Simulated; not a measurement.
# Ag2Se4H4, LDA: a self-consistent calculation at fixed positions

Program: an electronic-structure code (development build), plane waves with its own PAW datasets. The cell is a known structure type with other elements put in, at an estimated volume. It was generated, and needn't be a real material.

## Input

Lengths are in Å, energies in eV and positions fractional. Keys for the starting density, mixing and convergence are left out.

```yaml
crystal:
  lattice:
    - [3.754629, 0.0, 0.0]
    - [1.877314, -6.747783, 0.0]
    - [0.0, 0.0, -6.696695]
  atoms:
    - { symbol: Ag, position: [0.182, 0.636, 0.75] }
    - { symbol: Ag, position: [0.818, 0.364, 0.25] }
    - { symbol: Se, position: [0.5583, 0.8834, 0.7466] }
    - { symbol: Se, position: [0.4417, 0.1166, 0.2466] }
    - { symbol: Se, position: [0.7994, 0.4012, 0.8033] }
    - { symbol: Se, position: [0.2006, 0.5988, 0.3033] }
    - { symbol: H, position: [0.5058, 0.9884, 0.5882] }
    - { symbol: H, position: [0.4942, 0.0116, 0.0882] }
    - { symbol: H, position: [0.9001, 0.1998, 0.8086] }
    - { symbol: H, position: [0.0999, 0.8002, 0.3086] }
kpoints:
  mp_grid: { grid: [5, 3, 3], shift: [0.5, 0.5, 0.5] }
magnetization:
  spin_polarized: false
scf:
  occupations: { method: gaussian, width: 0.2328 }
  lower_state_search: "off"
hamiltonian:
  pseudopotentials: { kind: paw }
  xc: lda
basis:
  ecutwfc: 420
```

## Result

- Free energy: -36508.6122 eV per cell, -3650.8612 eV per atom (its zero depends on the PAW datasets)
- Energy extrapolated to zero smearing: -36508.5891 eV per cell
- Valence electrons: 106
- k-points at the start of the run: 16
- Spin: not polarised

Electrons near each atom are the smooth valence density's integral over a sphere (radii in Å: Ag 1.40, Se 1.40, H 0.66). The spheres may overlap, only waves up to 11 Å⁻¹ are summed, and the values aren't ionic charges.

| Atom | Electrons |
|---|---|
| Ag 1 | 18.23 |
| Ag 2 | 18.23 |
| Se 3 | 15.42 |
| Se 4 | 15.42 |
| Se 5 | 15.34 |
| Se 6 | 15.34 |
| H 7 | 0.89 |
| H 8 | 0.89 |
| H 9 | 0.78 |
| H 10 | 0.78 |

Long-wave Fourier components of the smooth valence density, as its integral over the cell times exp(-iG·r), in electrons:

| h k l | d, Å | Re | Im |
|---|---|---|---|
| 0 1 0 | 6.748 | -22.5 | 0.00 |
| 0 1 1 | 4.753 | -25.8 | -6.23 |
| 0 1 -1 | 4.753 | 25.8 | -6.23 |
| 1 0 0 | 3.617 | -3.76 | 0.00 |
| 1 1 0 | 3.617 | -3.76 | 0.00 |
| 0 2 0 | 3.374 | 6.58 | 0.00 |
| 0 0 2 | 3.348 | -68.7 | 13.0 |
| 1 0 1 | 3.183 | -5.23 | 7.06 |
| 1 0 -1 | 3.183 | 5.23 | 7.06 |
| 1 1 1 | 3.183 | 5.23 | -7.06 |
| 1 1 -1 | 3.183 | -5.23 | -7.06 |
| 0 2 1 | 3.013 | -15.7 | 5.90 |
| 0 2 -1 | 3.013 | 15.7 | 5.90 |
| 0 1 2 | 2.999 | 14.4 | -12.3 |

This state isn't known to be the ground state.
